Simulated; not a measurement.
# ZrN, a composed functional: a self-consistent calculation at fixed positions

Program: an electronic-structure code (development build), plane waves with its own PAW datasets. The cell matches entry 4303942 of the Crystallography Open Database, at 1.027 times its volume per atom.

## Input

Lengths are in Å, energies in eV and positions fractional. Keys for the starting density, mixing and convergence are left out.

```yaml
crystal:
  lattice:
    - [0.0, 2.30196463, 2.30196463]
    - [2.30196463, 0.0, 2.30196463]
    - [2.30196463, 2.30196463, 0.0]
  atoms:
    - { symbol: Zr, position: [0.0, 0.0, 0.0] }
    - { symbol: "N", position: [0.5, 0.5, 0.5] }
kpoints:
  mp_grid: { grid: [7, 7, 7], shift: [0.0, 0.0, 0.0] }
magnetization:
  spin_polarized: false
scf:
  occupations: { method: fermi_dirac }
hamiltonian:
  pseudopotentials: { kind: paw }
  xc:
    exchange: { pbe: { weight: 1.0, kappa: 0.956, mu: 0.1521 } }
    correlation: { pbesol: 1.0 }
basis:
  ecutwfc: 420
```

## Result

- Free energy: -4533.4192 eV per cell, -2266.7096 eV per atom (its zero depends on the PAW datasets)
- Energy extrapolated to zero smearing: -4533.4062 eV per cell
- Valence electrons: 17
- k-points at the start of the run: 20
- Spin: not polarised

Electrons near each atom are the smooth valence density's integral over a sphere (radii in Å: Zr 1.40, N 1.02). The spheres may overlap, only waves up to 11 Å⁻¹ are summed, and the values aren't ionic charges.

| Atom | Electrons |
|---|---|
| Zr 1 | 10.33 |
| N 2 | 4.95 |

Long-wave Fourier components of the smooth valence density, as its integral over the cell times exp(-iG·r), in electrons:

| h k l | d, Å | Re | Im |
|---|---|---|---|
| 0 0 1 | 2.658 | 2.01 | 0.00 |
| 0 1 0 | 2.658 | 2.01 | 0.00 |
| 1 0 0 | 2.658 | 2.01 | 0.00 |
| 1 1 1 | 2.658 | 2.01 | 0.00 |
| 0 1 1 | 2.302 | 6.69 | 0.00 |
| 1 0 1 | 2.302 | 6.69 | 0.00 |
| 1 1 0 | 2.302 | 6.69 | 0.00 |
| 0 1 -1 | 1.628 | 3.16 | 0.00 |
| 1 0 -1 | 1.628 | 3.16 | 0.00 |
| 1 1 2 | 1.628 | 3.16 | 0.00 |
| 1 2 1 | 1.628 | 3.16 | 0.00 |
| 1 -1 0 | 1.628 | 3.16 | 0.00 |
| 2 1 1 | 1.628 | 3.16 | 0.00 |
| 0 1 2 | 1.388 | 0.25 | 0.00 |

This state isn't known to be the ground state.
